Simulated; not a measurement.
# Pb2Mn4O8, PBE +U: a self-consistent calculation at fixed positions

Program: an electronic-structure code (development build), plane waves with its own PAW datasets. The cell is a known structure type with other elements put in, at an estimated volume, with no exact symmetry. It was generated, and needn't be a real material.

## Input

Lengths are in Å, energies in eV and positions fractional. Keys for the starting density, mixing and convergence are left out.

```yaml
crystal:
  lattice:
    - [2.79833245, 0.0, 4.47205961]
    - [0.0, 8.39865156, 0.0]
    - [-2.47788136, 0.0, 4.47205961]
  atoms:
    - { symbol: Pb, position: [0.0599, 0.25, 0.9703], spin: 0.0 }
    - { symbol: Pb, position: [0.947, 0.7501, 0.027], spin: 0.0 }
    - { symbol: Mn, position: [0.3488, 0.0535, 0.3639], spin: 4.5 }
    - { symbol: Mn, position: [0.6585, 0.9486, 0.7095], spin: -4.5 }
    - { symbol: Mn, position: [0.6576, 0.5523, 0.7098], spin: 4.5 }
    - { symbol: Mn, position: [0.3478, 0.4476, 0.364], spin: -4.5 }
    - { symbol: O, position: [0.3684, 0.0607, 0.0031], spin: 0.0 }
    - { symbol: O, position: [0.3668, 0.4426, 0.9999], spin: 0.0 }
    - { symbol: O, position: [0.0042, 0.9985, 0.6711], spin: 0.0 }
    - { symbol: O, position: [0.001, 0.5028, 0.6714], spin: 0.0 }
    - { symbol: O, position: [0.6349, 0.8408, 0.3663], spin: 0.0 }
    - { symbol: O, position: [0.6399, 0.5608, 0.3643], spin: 0.0 }
    - { symbol: O, position: [0.6242, 0.7523, 0.8641], spin: 0.0 }
    - { symbol: O, position: [0.3868, 0.2494, 0.4838], spin: 0.0 }
kpoints:
  mp_grid: { grid: [4, 2, 4], shift: [0.0, 0.5, 0.0] }
magnetization:
  spin_polarized: true
scf:
  occupations: { method: fermi_dirac }
hamiltonian:
  pseudopotentials: { kind: paw }
  xc: pbe
  hubbard:
    projectors: all-electron-ortho-atomic
    sites: [{ species: Mn, l: d, u_eff: 6.28 }]
basis:
  ecutwfc: 420
```

## Result

- Free energy: -43931.3410 eV per cell, -3137.9529 eV per atom (its zero depends on the PAW datasets)
- Energy extrapolated to zero smearing: -43931.2638 eV per cell
- Valence electrons: 136
- k-points at the start of the run: 16
- Spin: collinear
- Total spin moment of the cell: about -16.0 μB

Electrons near each atom are the smooth valence density's integral over a sphere (radii in Å: Pb 1.40, Mn 1.40, O 0.95). The spheres may overlap, only waves up to 11 Å⁻¹ are summed, and the values aren't ionic charges. The spin moments are the program's own, from other spheres that don't overlap.

| Atom | Electrons | Spin moment, μB |
|---|---|---|
| Pb 1 | 11.94 | 0.00 |
| Pb 2 | 12.33 | 0.01 |
| Mn 3 | 15.43 | -3.48 |
| Mn 4 | 15.58 | -3.40 |
| Mn 5 | 15.93 | -3.27 |
| Mn 6 | 15.83 | -3.37 |
| O 7 | 5.80 | 0.08 |
| O 8 | 5.79 | 0.11 |
| O 9 | 5.78 | 0.12 |
| O 10 | 5.77 | 0.19 |
| O 11 | 5.75 | 0.11 |
| O 12 | 5.77 | 0.19 |
| O 13 | 5.79 | 0.18 |
| O 14 | 5.81 | 0.07 |

Long-wave Fourier components of the smooth valence density, as its integral over the cell times exp(-iG·r), in electrons:

| h k l | d, Å | Re | Im |
|---|---|---|---|
| 0 1 0 | 8.399 | -2.18 | 2.90 |
| 1 0 0 | 4.615 | -20.0 | 0.37 |
| 0 0 1 | 4.473 | -5.55 | 10.2 |
| 1 0 1 | 4.472 | -5.42 | 10.4 |
| 0 2 0 | 4.199 | 27.7 | 0.81 |
| 1 1 0 | 4.045 | -32.5 | -2.19 |
| 1 -1 0 | 4.045 | 34.8 | -0.79 |
| 0 1 1 | 3.948 | -8.45 | 5.23 |
| 0 1 -1 | 3.948 | 10.9 | 2.18 |
| 1 1 1 | 3.947 | 8.99 | -2.77 |
| 1 -1 1 | 3.947 | -13.1 | 3.40 |
| 1 2 0 | 3.106 | -23.5 | -4.03 |
| 1 -2 0 | 3.106 | -21.4 | -2.79 |
| 0 2 1 | 3.062 | -26.1 | 6.74 |

This state isn't known to be the ground state.
